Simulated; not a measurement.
# Ba2YbReO6, PBE +U: a self-consistent calculation at fixed positions

Program: an electronic-structure code (development build), plane waves with its own PAW datasets. The cell is strained, with displaced atoms. It was generated, and needn't be a real material.

## Input

Lengths are in Å, energies in eV and positions fractional. Keys for the starting density, mixing and convergence are left out.

```yaml
crystal:
  lattice:
    - [0.190034, 4.280903, 4.380249]
    - [4.272178, 0.145802, 4.424481]
    - [4.306459, 4.359415, 0.111521]
  atoms:
    - { symbol: Ba, position: [0.26573, 0.229383, 0.267942] }
    - { symbol: Ba, position: [0.718985, 0.754252, 0.758745] }
    - { symbol: Yb, position: [0.510262, 0.483955, 0.508538], spin: 1.0 }
    - { symbol: Re, position: [0.956662, 0.022551, 0.029924], spin: 2.0 }
    - { symbol: O, position: [0.729307, 0.253533, 0.260555] }
    - { symbol: O, position: [0.289897, 0.744138, 0.249329] }
    - { symbol: O, position: [0.277553, 0.719465, 0.736019] }
    - { symbol: O, position: [0.761878, 0.242643, 0.746331] }
    - { symbol: O, position: [0.256192, 0.233138, 0.762117] }
    - { symbol: O, position: [0.744469, 0.745862, 0.264967] }
kpoints:
  mp_grid: { grid: [4, 4, 4], shift: [0.5, 0.0, 0.5] }
magnetization:
  spin_polarized: true
scf:
  occupations: { method: fermi_dirac }
hamiltonian:
  pseudopotentials: { kind: paw }
  xc: pbe
  hubbard:
    projectors: all-electron-ortho-atomic
    sites:
      - { species: Re, l: d, u_eff: 2.76 }
      - { species: Yb, l: f, u_eff: 5.55 }
    double_counting: amf
basis:
  ecutwfc: 420
```

## Result

- Free energy: -39975.4254 eV per cell, -3997.5425 eV per atom (its zero depends on the PAW datasets)
- Energy extrapolated to zero smearing: -39975.4106 eV per cell
- Valence electrons: 95
- k-points at the start of the run: 32
- Spin: collinear
- Total spin moment of the cell: about 1.0 μB

Electrons near each atom are the smooth valence density's integral over a sphere (radii in Å: Ba 1.40, Yb 1.40, Re 1.40, O 0.95). The spheres may overlap, only waves up to 11 Å⁻¹ are summed, and the values aren't ionic charges. The spin moments are the program's own, from other spheres that don't overlap.

| Atom | Electrons | Spin moment, μB |
|---|---|---|
| Ba 1 | 7.36 | 0.00 |
| Ba 2 | 7.36 | 0.00 |
| Yb 3 | 22.84 | 0.96 |
| Re 4 | 13.38 | 0.04 |
| O 5 | 5.74 | -0.04 |
| O 6 | 5.63 | 0.00 |
| O 7 | 5.66 | -0.01 |
| O 8 | 5.67 | 0.03 |
| O 9 | 5.61 | -0.01 |
| O 10 | 5.63 | 0.01 |

Long-wave Fourier components of the smooth valence density, as the integral over the cell of the density times exp(-iG·r), in electrons:

| h k l | d, Å | Re | Im |
|---|---|---|---|
| 1 1 1 | 5.094 | -8.85 | -0.17 |
| 0 0 1 | 4.922 | -10.3 | -0.94 |
| 0 1 0 | 4.864 | -8.46 | -3.48 |
| 1 0 0 | 4.796 | -14.0 | 4.21 |
| 1 1 0 | 4.344 | 29.2 | -0.33 |
| 1 0 1 | 4.242 | 29.3 | -0.43 |
| 0 1 1 | 4.188 | 28.9 | -2.79 |
| 1 2 1 | 3.071 | 22.6 | -2.25 |
| 1 1 2 | 3.062 | 22.4 | -4.56 |
| 2 1 1 | 3.057 | 22.5 | 3.94 |
| 0 1 -1 | 3.014 | 22.1 | 2.88 |
| 1 0 -1 | 2.962 | 21.0 | 2.20 |
| 1 -1 0 | 2.905 | 20.7 | 2.59 |
| 2 2 1 | 2.656 | -10.6 | 0.52 |

This state isn't known to be the ground state.
